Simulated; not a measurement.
# Lu8KRu4, r2SCAN: a self-consistent calculation at fixed positions

Program: an electronic-structure code (development build), plane waves with its own PAW datasets. The cell is disordered. It was generated, and needn't be a real material.

## Input

Lengths are in Å, energies in eV and positions fractional. Keys for the starting density, mixing and convergence are left out.

```yaml
crystal:
  lattice:
    - [7.844058, 0.506723, 0.944687]
    - [-0.684034, 6.075611, 0.58255]
    - [-0.389004, 0.224314, 6.766995]
  atoms:
    - { symbol: Lu, position: [0.55981, 0.976318, 0.108854] }
    - { symbol: Lu, position: [0.589477, 0.482147, 0.046155] }
    - { symbol: Lu, position: [0.248296, 0.656372, 0.186894] }
    - { symbol: Lu, position: [0.609194, 0.047408, 0.649214] }
    - { symbol: K, position: [0.871035, 0.365802, 0.35146] }
    - { symbol: Ru, position: [0.277829, 0.474208, 0.716859] }
    - { symbol: Ru, position: [0.374374, 0.278338, 0.407756] }
    - { symbol: Ru, position: [0.962956, 0.788337, 0.488394] }
    - { symbol: Ru, position: [0.599661, 0.576209, 0.622254] }
    - { symbol: Lu, position: [0.215369, 0.961285, 0.714147] }
    - { symbol: Lu, position: [0.171236, 0.186169, 0.093718] }
    - { symbol: Lu, position: [0.921289, 0.4053, 0.806001] }
    - { symbol: Lu, position: [0.916009, 0.816093, 0.022053] }
kpoints:
  mp_grid: { grid: [3, 3, 3], shift: [0.5, 0.0, 0.5] }
magnetization:
  spin_polarized: false
scf:
  occupations: { method: fermi_dirac }
  lower_state_search: "off"
hamiltonian:
  pseudopotentials: { kind: paw }
  xc: r2scan
basis:
  ecutwfc: 500
```

## Result

- Free energy: -143048.1200 eV per cell, -11003.7015 eV per atom (its zero depends on the PAW datasets)
- Energy extrapolated to zero smearing: -143047.8954 eV per cell
- Valence electrons: 273
- k-points at the start of the run: 14
- Spin: not polarised

Electrons near each atom are the smooth valence density's integral over a sphere (radii in Å: Lu 1.40, K 1.40, Ru 1.40). The spheres may overlap, only waves up to 11 Å⁻¹ are summed, and the values aren't ionic charges.

| Atom | Electrons |
|---|---|
| Lu 1 | 22.93 |
| Lu 2 | 22.99 |
| Lu 3 | 22.95 |
| Lu 4 | 22.83 |
| K 5 | 8.03 |
| Ru 6 | 14.95 |
| Ru 7 | 15.10 |
| Ru 8 | 14.86 |
| Ru 9 | 14.89 |
| Lu 10 | 22.93 |
| Lu 11 | 23.02 |
| Lu 12 | 22.95 |
| Lu 13 | 23.00 |

Long-wave Fourier components of the smooth valence density, as its integral over the cell times exp(-iG·r), in electrons:

| h k l | d, Å | Re | Im |
|---|---|---|---|
| 1 0 0 | 7.893 | -7.44 | -15.3 |
| 0 0 1 | 6.705 | 34.8 | 13.2 |
| 0 1 0 | 6.080 | -0.79 | 4.04 |
| 1 0 1 | 5.295 | -4.52 | 11.7 |
| 1 0 -1 | 4.942 | 23.5 | -5.93 |
| 1 -1 0 | 4.925 | 4.94 | -21.3 |
| 0 1 1 | 4.845 | 4.93 | 7.22 |
| 1 1 0 | 4.716 | -12.5 | 10.1 |
| 0 1 -1 | 4.226 | -11.2 | 3.56 |
| 1 1 1 | 4.156 | 21.4 | -19.7 |
| 1 -1 -1 | 4.102 | 2.90 | 20.0 |
| 2 0 0 | 3.946 | 1.66 | -25.9 |
| 1 -1 1 | 3.848 | 21.3 | -7.97 |
| 1 1 -1 | 3.614 | -22.5 | -13.6 |

This state isn't known to be the ground state.
